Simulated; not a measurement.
# CoN6C6H3, PBE: a self-consistent calculation at fixed positions

Program: an electronic-structure code (development build), plane waves with its own PAW datasets. The cell is strained, with displaced atoms. It was generated, and needn't be a real material.

## Input

Lengths are in Å, energies in eV and positions fractional. Keys for the starting density, mixing and convergence are left out.

```yaml
crystal:
  lattice:
    - [6.594581, 0.012795, -0.1308]
    - [-3.286209, 5.690539, 0.144843]
    - [-0.116661, 0.081817, 5.935125]
  atoms:
    - { symbol: Co, position: [0.995078, 0.996402, 0.000823] }
    - { symbol: "N", position: [0.374653, 4.8e-05, 0.322026] }
    - { symbol: "N", position: [0.001818, 0.378086, 0.321871] }
    - { symbol: "N", position: [0.623621, 0.625276, 0.325084] }
    - { symbol: "N", position: [0.999932, 0.623497, 0.677909] }
    - { symbol: "N", position: [0.625454, 0.001649, 0.676982] }
    - { symbol: "N", position: [0.373827, 0.371707, 0.67748] }
    - { symbol: C, position: [0.239873, 0.004537, 0.193048] }
    - { symbol: C, position: [0.00052, 0.237254, 0.194888] }
    - { symbol: C, position: [0.760879, 0.756907, 0.194867] }
    - { symbol: C, position: [0.997987, 0.760301, 0.808995] }
    - { symbol: C, position: [0.763596, 0.000324, 0.808559] }
    - { symbol: C, position: [0.237229, 0.237775, 0.80436] }
    - { symbol: H, position: [0.496951, 0.999375, 0.503343] }
    - { symbol: H, position: [0.001457, 0.501846, 0.5032] }
    - { symbol: H, position: [0.50581, 0.50285, 0.497142] }
kpoints:
  mp_grid: { grid: [3, 3, 3], shift: [0.5, 0.0, 0.0] }
magnetization:
  spin_polarized: false
scf:
  occupations: { method: fermi_dirac }
  lower_state_search: "off"
hamiltonian:
  pseudopotentials: { kind: paw }
  xc: pbe
basis:
  ecutwfc: 420
```

## Result

- Free energy: -8977.8004 eV per cell, -561.1125 eV per atom (its zero depends on the PAW datasets)
- Energy extrapolated to zero smearing: -8977.8004 eV per cell
- Valence electrons: 74
- k-points at the start of the run: 14
- Spin: not polarised

Electrons near each atom are the smooth valence density's integral over a sphere (radii in Å: Co 1.39, N 1.02, C 1.06, H 0.66). The spheres may overlap, only waves up to 11 Å⁻¹ are summed, and the values aren't ionic charges.

| Atom | Electrons |
|---|---|
| Co 1 | 17.94 |
| N 2 | 5.37 |
| N 3 | 5.21 |
| N 4 | 5.34 |
| N 5 | 5.21 |
| N 6 | 5.33 |
| N 7 | 5.34 |
| C 8 | 4.60 |
| C 9 | 4.33 |
| C 10 | 4.52 |
| C 11 | 4.32 |
| C 12 | 4.55 |
| C 13 | 4.55 |
| H 14 | 0.66 |
| H 15 | 0.59 |
| H 16 | 0.63 |

Long-wave Fourier components of the smooth valence density, as the integral over the cell of the density times exp(-iG·r), in electrons:

| h k l | d, Å | Re | Im |
|---|---|---|---|
| 0 0 1 | 5.930 | 8.27 | -0.08 |
| 1 0 0 | 5.716 | 18.6 | 0.40 |
| 0 1 0 | 5.695 | 18.5 | 0.19 |
| 1 -1 0 | 5.693 | 18.6 | 0.00 |
| 1 -1 -1 | 4.209 | 18.8 | 0.20 |
| 0 1 1 | 4.166 | 18.9 | 0.35 |
| 1 0 -1 | 4.158 | 18.9 | 0.46 |
| 1 0 1 | 4.074 | 18.6 | 0.48 |
| 0 1 -1 | 4.052 | 18.4 | 0.33 |
| 1 -1 1 | 4.011 | 18.4 | -0.03 |
| 1 1 0 | 3.297 | -1.89 | 0.65 |
| 2 -1 0 | 3.295 | -1.55 | 0.59 |
| 1 -2 0 | 3.283 | -1.36 | -0.13 |
| 0 0 2 | 2.965 | -8.18 | -0.02 |

This state isn't known to be the ground state. Spin polarisation was switched off, and a magnetic state may lie much lower.
